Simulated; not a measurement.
# Mg2Li2B2, PBE: a self-consistent calculation at fixed positions

Program: an electronic-structure code (development build), plane waves with its own PAW datasets. The cell is a known structure type with other elements put in, at an estimated volume. It was generated, and needn't be a real material.

## Input

Lengths are in Å, energies in eV and positions fractional. Keys for the starting density, mixing and convergence are left out.

```yaml
crystal:
  lattice:
    - [3.657518, 0.0, 0.0]
    - [0.0, 3.657518, 0.0]
    - [0.0, 0.0, 6.243962]
  atoms:
    - { symbol: Mg, position: [0.0, 0.0, 0.0] }
    - { symbol: Mg, position: [0.5, 0.5, 0.0] }
    - { symbol: Li, position: [0.5, 0.0, 0.661] }
    - { symbol: Li, position: [0.0, 0.5, 0.339] }
    - { symbol: B, position: [0.5, 0.0, 0.206] }
    - { symbol: B, position: [0.0, 0.5, 0.794] }
kpoints:
  mp_grid: { grid: [5, 5, 3], shift: [0.0, 0.0, 0.0] }
magnetization:
  spin_polarized: false
scf:
  occupations: { method: fermi_dirac, width: 0.0428 }
  lower_state_search: "off"
hamiltonian:
  pseudopotentials: { kind: paw }
  xc: pbe
basis:
  ecutwfc: 420
```

## Result

- Free energy: -4563.9343 eV per cell, -760.6557 eV per atom (its zero depends on the PAW datasets)
- Energy extrapolated to zero smearing: -4563.9194 eV per cell
- Valence electrons: 32
- k-points at the start of the run: 12
- Spin: not polarised

Electrons near each atom are the smooth valence density's integral over a sphere (radii in Å: Mg 1.40, Li 1.40, B 1.15). The spheres may overlap, only waves up to 11 Å⁻¹ are summed, and the values aren't ionic charges.

| Atom | Electrons |
|---|---|
| Mg 1 | 9.69 |
| Mg 2 | 9.69 |
| Li 3 | 2.63 |
| Li 4 | 2.63 |
| B 5 | 2.55 |
| B 6 | 2.55 |

Long-wave Fourier components of the smooth valence density, as its integral over the cell times exp(-iG·r), in electrons:

| h k l | d, Å | Re | Im |
|---|---|---|---|
| 0 0 1 | 6.244 | 16.7 | 0.00 |
| 0 1 1 | 3.156 | 0.00 | 0.34 |
| 0 1 -1 | 3.156 | 0.00 | -0.34 |
| 1 0 1 | 3.156 | 0.00 | -0.34 |
| 1 0 -1 | 3.156 | 0.00 | 0.34 |
| 0 0 2 | 3.122 | 10.3 | 0.00 |
| 1 1 0 | 2.586 | 7.92 | 0.00 |
| 1 -1 0 | 2.586 | 7.92 | 0.00 |
| 1 1 1 | 2.389 | 13.9 | 0.00 |
| 1 1 -1 | 2.389 | 13.9 | 0.00 |
| 1 -1 1 | 2.389 | 13.9 | 0.00 |
| 1 -1 -1 | 2.389 | 13.9 | 0.00 |
| 0 1 2 | 2.375 | 0.00 | -3.92 |
| 0 1 -2 | 2.375 | 0.00 | 3.92 |

This state isn't known to be the ground state.
